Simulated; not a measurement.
# SbCl5BrRb2, a composed functional: a self-consistent calculation at fixed positions

Program: an electronic-structure code (development build), plane waves with its own PAW datasets. The cell is a crystal's, with a point defect. It was generated, and needn't be a real material.

## Input

Lengths are in Å, energies in eV and positions fractional. Keys for the starting density, mixing and convergence are left out.

```yaml
crystal:
  lattice:
    - [0.133498, 4.959786, 5.127658]
    - [5.415545, -0.125019, 5.386175]
    - [5.169272, 4.97203, 0.121254]
  atoms:
    - { symbol: Sb, position: [0.000537, 0.017212, 0.987789] }
    - { symbol: Cl, position: [0.765502, 0.239529, 0.244922] }
    - { symbol: Cl, position: [0.221789, 0.759781, 0.251336] }
    - { symbol: Cl, position: [0.237038, 0.764902, 0.767974] }
    - { symbol: Cl, position: [0.762342, 0.233966, 0.757133] }
    - { symbol: Cl, position: [0.234386, 0.233015, 0.773605] }
    - { symbol: Br, position: [0.772608, 0.767149, 0.234339] }
    - { symbol: Rb, position: [0.259816, 0.250769, 0.238882] }
    - { symbol: Rb, position: [0.727271, 0.745929, 0.74982] }
kpoints:
  mp_grid: { grid: [2, 2, 2], shift: [0, 0, 0] }
magnetization:
  spin_polarized: false
scf:
  occupations: { method: fermi_dirac, width: 0.095 }
hamiltonian:
  pseudopotentials: { kind: paw }
  xc: { exchange: pbe, correlation: pbe, exx: { coeff: 0.406 } }
basis:
  ecutwfc: 420
```

## Result

The hybrid ran on the mesh above. Its free energy and density were then corrected to a 3×3×3 mesh, by adding the change that a PBE run showed between the two meshes.

- Free energy: -21234.1003 eV per cell, -2359.3445 eV per atom (its zero depends on the PAW datasets)
- Valence electrons: 75
- k-points at the start of the run: 8
- Spin: not polarised

Electrons near each atom are the smooth valence density's integral over a sphere (radii in Å: Sb 1.40, Cl 1.28, Br 1.40, Rb 1.40). The spheres may overlap, only waves up to 11 Å⁻¹ are summed, and the values aren't ionic charges.

| Atom | Electrons |
|---|---|
| Sb 1 | 13.19 |
| Cl 2 | 6.25 |
| Cl 3 | 6.27 |
| Cl 4 | 6.26 |
| Cl 5 | 6.29 |
| Cl 6 | 6.30 |
| Br 7 | 6.20 |
| Rb 8 | 7.44 |
| Rb 9 | 7.44 |

Long-wave Fourier components of the smooth valence density, as its integral over the cell times exp(-iG·r), in electrons:

| h k l | d, Å | Re | Im |
|---|---|---|---|
| 0 1 0 | 6.182 | 15.6 | -1.53 |
| 1 1 1 | 5.983 | 16.4 | -0.71 |
| 0 0 1 | 5.810 | 15.3 | 1.09 |
| 1 0 0 | 5.790 | 14.9 | -0.37 |
| 0 1 1 | 5.214 | 9.77 | -0.75 |
| 1 1 0 | 5.185 | 10.7 | -1.29 |
| 1 0 1 | 5.026 | 9.68 | -1.41 |
| 1 2 1 | 3.817 | 12.3 | 1.16 |
| 1 -1 0 | 3.656 | 11.0 | 0.90 |
| 0 1 -1 | 3.656 | 12.1 | -2.60 |
| 1 1 2 | 3.582 | 10.7 | 1.81 |
| 2 1 1 | 3.563 | 11.9 | -0.08 |
| 1 0 -1 | 3.550 | 11.9 | -0.51 |
| 0 2 1 | 3.223 | 9.05 | -1.79 |

This state isn't known to be the ground state.
